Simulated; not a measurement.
# Rb4Na4S4, r2SCAN: a self-consistent calculation at fixed positions

Program: an electronic-structure code (development build), plane waves with its own PAW datasets. The cell is a slab in vacuum. It was generated, and needn't be a real material.

## Input

Lengths are in Å, energies in eV and positions fractional. Keys for the starting density, mixing and convergence are left out.

```yaml
crystal:
  lattice:
    - [4.820311, 0.0, 0.0]
    - [-0.097651, -7.642525, 0.0]
    - [0.0, 0.0, 24.28628737]
  atoms:
    - { symbol: Rb, position: [0.984414, 0.653933, 0.36260617] }
    - { symbol: Rb, position: [0.980639, 0.647842, 0.53819908] }
    - { symbol: Rb, position: [0.475848, 0.364774, 0.44938347] }
    - { symbol: Rb, position: [0.473397, 0.327577, 0.64778777] }
    - { symbol: Na, position: [0.002684, 0.992002, 0.44785124] }
    - { symbol: Na, position: [0.978454, 0.002266, 0.64587482] }
    - { symbol: Na, position: [0.515698, 0.985409, 0.34999174] }
    - { symbol: Na, position: [0.464992, 0.002993, 0.54195491] }
    - { symbol: S, position: [0.996484, 0.233067, 0.36137992] }
    - { symbol: S, position: [0.978865, 0.192851, 0.54745008] }
    - { symbol: S, position: [0.46978, 0.791511, 0.44590715] }
    - { symbol: S, position: [0.452522, 0.789693, 0.65000826] }
kpoints:
  mp_grid: { grid: [4, 3, 1], shift: [0.0, 0.0, 0.0] }
magnetization:
  spin_polarized: false
scf:
  occupations: { method: fermi_dirac }
  lower_state_search: "off"
hamiltonian:
  pseudopotentials: { kind: paw }
  xc: r2scan
efield:
  axis: 3
  dipole_correction: true
  amplitude: -0.235
basis:
  ecutwfc: 500
```

## Result

- Free energy: -22702.0560 eV per cell, -1891.8380 eV per atom (its zero depends on the PAW datasets)
- Energy extrapolated to zero smearing: -22702.0558 eV per cell
- Valence electrons: 96
- k-points at the start of the run: 7
- Spin: not polarised

Electrons near each atom are the smooth valence density's integral over a sphere (radii in Å: Rb 1.40, Na 1.40, S 1.32). The spheres may overlap, only waves up to 11 Å⁻¹ are summed, and the values aren't ionic charges.

| Atom | Electrons |
|---|---|
| Rb 1 | 7.47 |
| Rb 2 | 7.46 |
| Rb 3 | 7.47 |
| Rb 4 | 7.44 |
| Na 5 | 8.33 |
| Na 6 | 8.25 |
| Na 7 | 8.21 |
| Na 8 | 8.29 |
| S 9 | 5.21 |
| S 10 | 5.27 |
| S 11 | 5.32 |
| S 12 | 5.16 |

Long-wave Fourier components of the smooth valence density, as its integral over the cell times exp(-iG·r), in electrons:

| h k l | d, Å | Re | Im |
|---|---|---|---|
| 0 0 1 | 24.286 | -74.5 | -0.86 |
| 0 0 2 | 12.143 | 26.7 | 2.71 |
| 0 0 3 | 8.095 | 12.6 | -4.58 |
| 0 1 0 | 7.643 | 21.2 | 0.84 |
| 0 1 1 | 7.290 | -14.4 | 0.33 |
| 0 1 -1 | 7.290 | -18.0 | -1.93 |
| 0 1 2 | 6.468 | 2.16 | -1.12 |
| 0 1 -2 | 6.468 | 7.69 | 2.64 |
| 0 0 4 | 6.072 | -20.4 | 4.36 |
| 0 1 3 | 5.557 | 6.20 | 1.12 |
| 0 1 -3 | 5.557 | 2.06 | -2.70 |
| 0 0 5 | 4.857 | 2.51 | -1.33 |
| 1 0 0 | 4.820 | 0.51 | -2.21 |
| 0 1 4 | 4.754 | -5.01 | -0.30 |

This state isn't known to be the ground state.
